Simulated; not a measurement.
# NdPb3, PBE: a self-consistent calculation at fixed positions

Program: an electronic-structure code (development build), plane waves with its own PAW datasets. The cell is a known structure type with other elements put in, then strained and with its atoms displaced. It was generated, and needn't be a real material.

## Input

Lengths are in Å, energies in eV and positions fractional. Keys for the starting density, mixing and convergence are left out.

```yaml
crystal:
  lattice:
    - [4.916428, 0.001486, -0.001168]
    - [0.001486, 4.917579, -0.002005]
    - [-0.001168, -0.002005, 4.923487]
  atoms:
    - { symbol: Nd, position: [0.999764, 0.069241, 0.013325] }
    - { symbol: Pb, position: [0.008234, 0.470695, 0.519851] }
    - { symbol: Pb, position: [0.54431, 0.985213, 0.479394] }
    - { symbol: Pb, position: [0.508274, 0.45035, 0.955242] }
kpoints:
  mp_grid: { grid: [4, 4, 4], shift: [0.0, 0.0, 0.5] }
magnetization:
  spin_polarized: false
scf:
  occupations: { method: fermi_dirac }
  lower_state_search: "off"
hamiltonian:
  pseudopotentials: { kind: paw }
  xc: pbe
basis:
  ecutwfc: 420
```

## Result

- Free energy: -43049.5469 eV per cell, -10762.3867 eV per atom (its zero depends on the PAW datasets)
- Energy extrapolated to zero smearing: -43049.2458 eV per cell
- Valence electrons: 56
- k-points at the start of the run: 32
- Spin: not polarised

Electrons near each atom are the smooth valence density's integral over a sphere (radii in Å: Nd 1.40, Pb 1.40). The spheres may overlap, only waves up to 11 Å⁻¹ are summed, and the values aren't ionic charges.

| Atom | Electrons |
|---|---|
| Nd 1 | 11.58 |
| Pb 2 | 12.07 |
| Pb 3 | 12.05 |
| Pb 4 | 12.09 |

Long-wave Fourier components of the smooth valence density, as the integral over the cell of the density times exp(-iG·r), in electrons:

| h k l | d, Å | Re | Im |
|---|---|---|---|
| 0 0 1 | 4.923 | -0.92 | 2.08 |
| 0 1 0 | 4.918 | -0.94 | -8.61 |
| 1 0 0 | 4.916 | -0.22 | 2.99 |
| 0 1 -1 | 3.481 | -1.84 | -0.07 |
| 1 0 -1 | 3.480 | -1.19 | -0.54 |
| 1 0 1 | 3.478 | -0.70 | -2.33 |
| 0 1 1 | 3.478 | -0.32 | -10.1 |
| 1 1 0 | 3.478 | -1.73 | -0.62 |
| 1 -1 0 | 3.476 | -1.44 | 5.41 |
| 1 1 -1 | 2.842 | 26.2 | -2.64 |
| 1 -1 1 | 2.840 | 26.1 | -2.61 |
| 1 1 1 | 2.839 | 25.4 | 0.25 |
| 1 -1 -1 | 2.839 | 24.0 | -5.31 |
| 0 0 2 | 2.462 | 21.1 | 2.42 |

This state isn't known to be the ground state. Spin polarisation was switched off, and a magnetic state may lie much lower.
